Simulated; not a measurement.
# C3BN2OH5, PBE: a self-consistent calculation at fixed positions

Program: an electronic-structure code (development build), plane waves with its own PAW datasets. The system is an isolated atom, molecule or cluster in a periodic box.

## Input

Lengths are in Å, energies in eV and positions fractional. Keys for the starting density, mixing and convergence are left out.

```yaml
crystal:
  lattice:
    - [14.017905, 0.0, 0.0]
    - [0.0, 14.472697, 0.0]
    - [0.0, 0.0, 16.308203]
  atoms:
    - { symbol: C, position: [0.569085117, 0.599370774, 0.617784041] }
    - { symbol: B, position: [0.554757218, 0.495220789, 0.595613543] }
    - { symbol: "N", position: [0.540005452, 0.404887971, 0.570273202] }
    - { symbol: C, position: [0.456936944, 0.385185385, 0.52165462] }
    - { symbol: C, position: [0.465358703, 0.410540664, 0.434316348] }
    - { symbol: "N", position: [0.469265013, 0.435392893, 0.364361686] }
    - { symbol: O, position: [0.392414722, 0.451660364, 0.31333282] }
    - { symbol: H, position: [0.522776808, 0.646928594, 0.588276415] }
    - { symbol: H, position: [0.565591202, 0.607496751, 0.68666718] }
    - { symbol: H, position: [0.635473678, 0.6178077, 0.602024118] }
    - { symbol: H, position: [0.399255021, 0.353071406, 0.534889095] }
    - { symbol: H, position: [0.364526322, 0.505956501, 0.333781714] }
kpoints:
  mp_grid: { grid: [1, 1, 1], shift: [0.0, 0.0, 0.0] }
magnetization:
  spin_polarized: false
scf:
  occupations: { method: gaussian, width: 0.0293 }
  lower_state_search: "off"
hamiltonian:
  pseudopotentials: { kind: paw }
  xc: pbe
basis:
  ecutwfc: 420
```

## Result

- Free energy: -2316.7070 eV per cell, -193.0589 eV per atom (its zero depends on the PAW datasets)
- Energy extrapolated to zero smearing: -2316.7070 eV per cell
- Valence electrons: 36
- k-points at the start of the run: 1
- Spin: not polarised

Electrons near each atom are the smooth valence density's integral over a sphere (radii in Å: C 1.06, B 1.15, N 1.02, O 0.95, H 0.66). The spheres may overlap, only waves up to 11 Å⁻¹ are summed, and the values aren't ionic charges.

| Atom | Electrons |
|---|---|
| C 1 | 4.67 |
| B 2 | 3.47 |
| N 3 | 5.18 |
| C 4 | 4.57 |
| C 5 | 4.73 |
| N 6 | 5.64 |
| O 7 | 5.96 |
| H 8 | 0.89 |
| H 9 | 0.81 |
| H 10 | 0.98 |
| H 11 | 1.05 |
| H 12 | 1.13 |

Long-wave Fourier components of the smooth valence density, as its integral over the cell times exp(-iG·r), in electrons:

| h k l | d, Å | Re | Im |
|---|---|---|---|
| 0 0 1 | 16.308 | -26.2 | -2.59 |
| 0 1 0 | 14.473 | -30.1 | -7.94 |
| 1 0 0 | 14.018 | -32.0 | -2.69 |
| 0 1 1 | 10.825 | 16.5 | 10.1 |
| 0 1 -1 | 10.825 | 26.4 | 3.29 |
| 1 0 1 | 10.630 | 16.0 | 2.48 |
| 1 0 -1 | 10.630 | 31.3 | -1.00 |
| 1 1 0 | 10.069 | 22.7 | 10.1 |
| 1 -1 0 | 10.069 | 30.6 | -4.73 |
| 1 1 1 | 8.568 | -5.61 | -9.08 |
| 1 1 -1 | 8.568 | -27.8 | -5.04 |
| 1 -1 1 | 8.568 | -19.4 | 2.73 |
| 1 -1 -1 | 8.568 | -24.6 | 8.52 |
| 0 0 2 | 8.154 | 6.07 | -1.35 |

This state isn't known to be the ground state.
